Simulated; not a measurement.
# Pb2Ti2O6, r2SCAN: a self-consistent calculation at fixed positions

Program: an electronic-structure code (development build), plane waves with its own PAW datasets. The cell matches entry 9011192 of the Crystallography Open Database, at 1.010 times its volume per atom.

## Input

Lengths are in Å, energies in eV and positions fractional. Keys for the starting density, mixing and convergence are left out.

```yaml
crystal:
  lattice:
    - [3.91757518, 0.0, 0.0]
    - [0.0, 3.91757518, 0.0]
    - [0.0, 0.0, 8.33876693]
  atoms:
    - { symbol: Pb, position: [0.0, 0.0, 0.0] }
    - { symbol: Pb, position: [0.0, 0.0, 0.5] }
    - { symbol: Ti, position: [0.5, 0.5, 0.2695] }
    - { symbol: Ti, position: [0.5, 0.5, 0.7695] }
    - { symbol: O, position: [0.5, 0.5, 0.057] }
    - { symbol: O, position: [0.5, 0.5, 0.557] }
    - { symbol: O, position: [0.5, 0.0, 0.3085] }
    - { symbol: O, position: [0.5, 0.0, 0.8085] }
    - { symbol: O, position: [0.0, 0.5, 0.3085] }
    - { symbol: O, position: [0.0, 0.5, 0.8085] }
kpoints:
  mp_grid: { grid: [5, 5, 2], shift: [0.5, 0.5, 0.0] }
magnetization:
  spin_polarized: true
scf:
  occupations: { method: fermi_dirac, width: 0.0298 }
hamiltonian:
  pseudopotentials: { kind: paw }
  xc: r2scan
basis:
  ecutwfc: 500
```

## Result

- Free energy: -32271.7690 eV per cell, -3227.1769 eV per atom (its zero depends on the PAW datasets)
- Energy extrapolated to zero smearing: -32271.7690 eV per cell
- Valence electrons: 88
- k-points at the start of the run: 12
- Spin: collinear, with every site's spin moment under 0.01 μB

Electrons near each atom are the smooth valence density's integral over a sphere (radii in Å: Pb 1.40, Ti 1.40, O 0.95). The spheres may overlap, only waves up to 11 Å⁻¹ are summed, and the values aren't ionic charges.

| Atom | Electrons |
|---|---|
| Pb 1 | 11.81 |
| Pb 2 | 11.81 |
| Ti 3 | 11.93 |
| Ti 4 | 11.93 |
| O 5 | 5.72 |
| O 6 | 5.72 |
| O 7 | 5.74 |
| O 8 | 5.74 |
| O 9 | 5.74 |
| O 10 | 5.74 |

Long-wave Fourier components of the smooth valence density, as its integral over the cell times exp(-iG·r), in electrons:

| h k l | d, Å | Re | Im |
|---|---|---|---|
| 0 0 2 | 4.169 | -5.38 | 11.3 |
| 0 1 0 | 3.918 | -8.65 | 0.00 |
| 1 0 0 | 3.918 | -8.65 | 0.00 |
| 0 1 2 | 2.855 | 20.9 | 2.39 |
| 0 1 -2 | 2.855 | 20.9 | -2.39 |
| 1 0 2 | 2.855 | 20.9 | 2.39 |
| 1 0 -2 | 2.855 | 20.9 | -2.39 |
| 1 1 0 | 2.770 | 18.5 | 0.00 |
| 1 -1 0 | 2.770 | 18.5 | 0.00 |
| 1 1 2 | 2.307 | 16.2 | -11.9 |
| 1 1 -2 | 2.307 | 16.2 | 11.9 |
| 1 -1 2 | 2.307 | 16.2 | -11.9 |
| 1 -1 -2 | 2.307 | 16.2 | 11.9 |
| 0 0 4 | 2.085 | 20.2 | -24.0 |

This state isn't known to be the ground state.
